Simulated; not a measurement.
# Ba2F12Cr2P, a composed functional +U: a self-consistent calculation at fixed positions

Program: an electronic-structure code (development build), plane waves with its own PAW datasets. The cell is a crystal's, with a point defect. It was generated, and needn't be a real material.

## Input

Lengths are in Å, energies in eV and positions fractional. Keys for the starting density, mixing and convergence are left out.

```yaml
crystal:
  lattice:
    - [3.777177, 2.189731, 2.283831]
    - [-3.853866, 2.164232, 2.424618]
    - [-0.120855, -8.724621, 4.723296]
  atoms:
    - { symbol: Ba, position: [0.510078, 0.499149, 0.253115] }
    - { symbol: Ba, position: [0.493595, 0.496943, 0.748069] }
    - { symbol: F, position: [0.269425, 0.898145, 0.134048] }
    - { symbol: F, position: [0.258095, 0.89793, 0.630238] }
    - { symbol: F, position: [0.240109, 0.244368, 0.444398] }
    - { symbol: F, position: [0.264731, 0.258738, 0.953954] }
    - { symbol: F, position: [0.903417, 0.258051, 0.130697] }
    - { symbol: F, position: [0.891141, 0.260258, 0.625282] }
    - { symbol: F, position: [0.734932, 0.111483, 0.371432] }
    - { symbol: F, position: [0.745569, 0.10143, 0.871097] }
    - { symbol: F, position: [0.094186, 0.740694, 0.371974] }
    - { symbol: F, position: [0.107773, 0.729005, 0.874805] }
    - { symbol: F, position: [0.741762, 0.751196, 0.049152] }
    - { symbol: F, position: [0.745193, 0.737604, 0.558124] }
    - { symbol: Cr, position: [0.995204, 0.97967, 0.997038] }
    - { symbol: Cr, position: [0.990266, 0.997803, 0.498702] }
    - { symbol: P, position: [0.944587, 0.018973, 0.265852] }
kpoints:
  mp_grid: { grid: [4, 4, 2], shift: [0.5, 0.0, 0.0] }
magnetization:
  spin_polarized: false
scf:
  occupations: { method: fermi_dirac, width: 0.1226 }
  lower_state_search: "off"
hamiltonian:
  pseudopotentials: { kind: paw }
  xc: { exchange: rpw86, correlation: lda }
  hubbard:
    projectors: all-electron-ortho-atomic
    sites: [{ species: Cr, l: d, u_eff: 6.7 }]
total_charge: -2
basis:
  ecutwfc: 420
```

## Result

- Free energy: -29654.3283 eV per cell, -1744.3723 eV per atom (its zero depends on the PAW datasets)
- Energy extrapolated to zero smearing: -29654.2416 eV per cell
- Valence electrons: 139
- k-points at the start of the run: 16
- Spin: not polarised

Electrons near each atom are the smooth valence density's integral over a sphere (radii in Å: Ba 1.40, F 0.96, Cr 1.40, P 1.39). The spheres may overlap, only waves up to 11 Å⁻¹ are summed, and the values aren't ionic charges.

| Atom | Electrons |
|---|---|
| Ba 1 | 7.39 |
| Ba 2 | 7.32 |
| F 3 | 6.80 |
| F 4 | 6.79 |
| F 5 | 6.85 |
| F 6 | 6.78 |
| F 7 | 6.80 |
| F 8 | 6.79 |
| F 9 | 6.94 |
| F 10 | 6.80 |
| F 11 | 6.83 |
| F 12 | 6.79 |
| F 13 | 6.85 |
| F 14 | 6.80 |
| Cr 15 | 15.22 |
| Cr 16 | 15.38 |
| P 17 | 5.68 |

Eigenvalues of the Hubbard occupation matrices (for one spin):

- Cr 15 3d: 0.08 0.14 0.17 0.92 0.96
- Cr 16 3d: 0.08 0.15 0.18 0.91 0.98

Long-wave Fourier components of the smooth valence density, as its integral over the cell times exp(-iG·r), in electrons:

| h k l | d, Å | Re | Im |
|---|---|---|---|
| 0 0 1 | 9.609 | -0.56 | -4.32 |
| 0 1 0 | 4.889 | 31.9 | 0.97 |
| 0 0 2 | 4.805 | 25.6 | 0.92 |
| 1 0 0 | 4.747 | 31.9 | 2.27 |
| 0 1 -1 | 4.704 | 0.70 | 5.16 |
| 1 0 -1 | 4.659 | -2.11 | 1.86 |
| 0 1 1 | 4.077 | -1.34 | -1.55 |
| 1 0 1 | 3.942 | -0.60 | -3.48 |
| 1 -1 0 | 3.813 | 25.6 | 0.43 |
| 1 0 -2 | 3.796 | 22.4 | -1.48 |
| 0 1 -2 | 3.774 | 21.0 | 0.99 |
| 1 -1 -1 | 3.582 | -0.64 | 2.13 |
| 1 -1 1 | 3.508 | 0.36 | -2.47 |
| 0 0 3 | 3.203 | 2.09 | 3.39 |

This state isn't known to be the ground state.
